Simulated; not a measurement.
# Sb2La2In4, a composed functional: a self-consistent calculation at fixed positions

Program: an electronic-structure code (development build), plane waves with its own PAW datasets. The cell is a known structure type with other elements put in, at an estimated volume. It was generated, and needn't be a real material.

## Input

Lengths are in Å, energies in eV and positions fractional. Keys for the starting density, mixing and convergence are left out.

```yaml
crystal:
  lattice:
    - [4.714919, 0.0, 0.0]
    - [2.35746, -5.692605, 0.0]
    - [0.0, 0.0, -7.976203]
  atoms:
    - { symbol: Sb, position: [0.78756, 0.42488, 0.75] }
    - { symbol: Sb, position: [0.21244, 0.57512, 0.25] }
    - { symbol: La, position: [0.06858, 0.86284, 0.75] }
    - { symbol: La, position: [0.93142, 0.13716, 0.25] }
    - { symbol: In, position: [0.35706, 0.28588, 0.95022] }
    - { symbol: In, position: [0.64294, 0.71412, 0.45022] }
    - { symbol: In, position: [0.64294, 0.71412, 0.04978] }
    - { symbol: In, position: [0.35706, 0.28588, 0.54978] }
kpoints:
  mp_grid: { grid: [3, 2, 1], shift: [0, 0, 0] }
magnetization:
  spin_polarized: false
scf:
  occupations: { method: fermi_dirac }
hamiltonian:
  pseudopotentials: { kind: paw }
  xc: { preset: r2scan0, exx: 0.072 }
basis:
  ecutwfc: 500
```

## Result

The hybrid ran on the mesh above. Its free energy and density were then corrected to a 4×3×3 mesh, by adding the change that an r2SCAN run showed between the two meshes.

- Free energy: -47976.9875 eV per cell, -5997.1234 eV per atom (its zero depends on the PAW datasets)
- Valence electrons: 104
- k-points at the start of the run: 4
- Spin: not polarised

Electrons near each atom are the smooth valence density's integral over a sphere (radii in Å: Sb 1.40, La 1.40, In 1.40). The spheres may overlap, only waves up to 11 Å⁻¹ are summed, and the values aren't ionic charges.

| Atom | Electrons |
|---|---|
| Sb 1 | 13.24 |
| Sb 2 | 13.24 |
| La 3 | 8.18 |
| La 4 | 8.18 |
| In 5 | 11.52 |
| In 6 | 11.52 |
| In 7 | 11.52 |
| In 8 | 11.52 |

Long-wave Fourier components of the smooth valence density, as its integral over the cell times exp(-iG·r), in electrons:

| h k l | d, Å | Re | Im |
|---|---|---|---|
| 0 1 0 | 5.693 | -21.9 | 0.00 |
| 0 1 1 | 4.633 | 12.4 | 0.00 |
| 0 1 -1 | 4.633 | -12.4 | 0.00 |
| 1 0 0 | 4.356 | -7.38 | 0.00 |
| 1 1 0 | 4.356 | -7.37 | 0.00 |
| 0 0 2 | 3.988 | -3.12 | 0.00 |
| 1 0 1 | 3.823 | -7.18 | 0.00 |
| 1 0 -1 | 3.823 | 7.18 | 0.00 |
| 1 1 1 | 3.823 | 7.18 | 0.00 |
| 1 1 -1 | 3.823 | -7.18 | 0.00 |
| 0 1 2 | 3.266 | 5.28 | 0.00 |
| 0 1 -2 | 3.266 | 5.28 | 0.00 |
| 1 2 0 | 2.956 | 17.5 | 0.00 |
| 1 -1 0 | 2.956 | 17.5 | 0.00 |

This state isn't known to be the ground state.
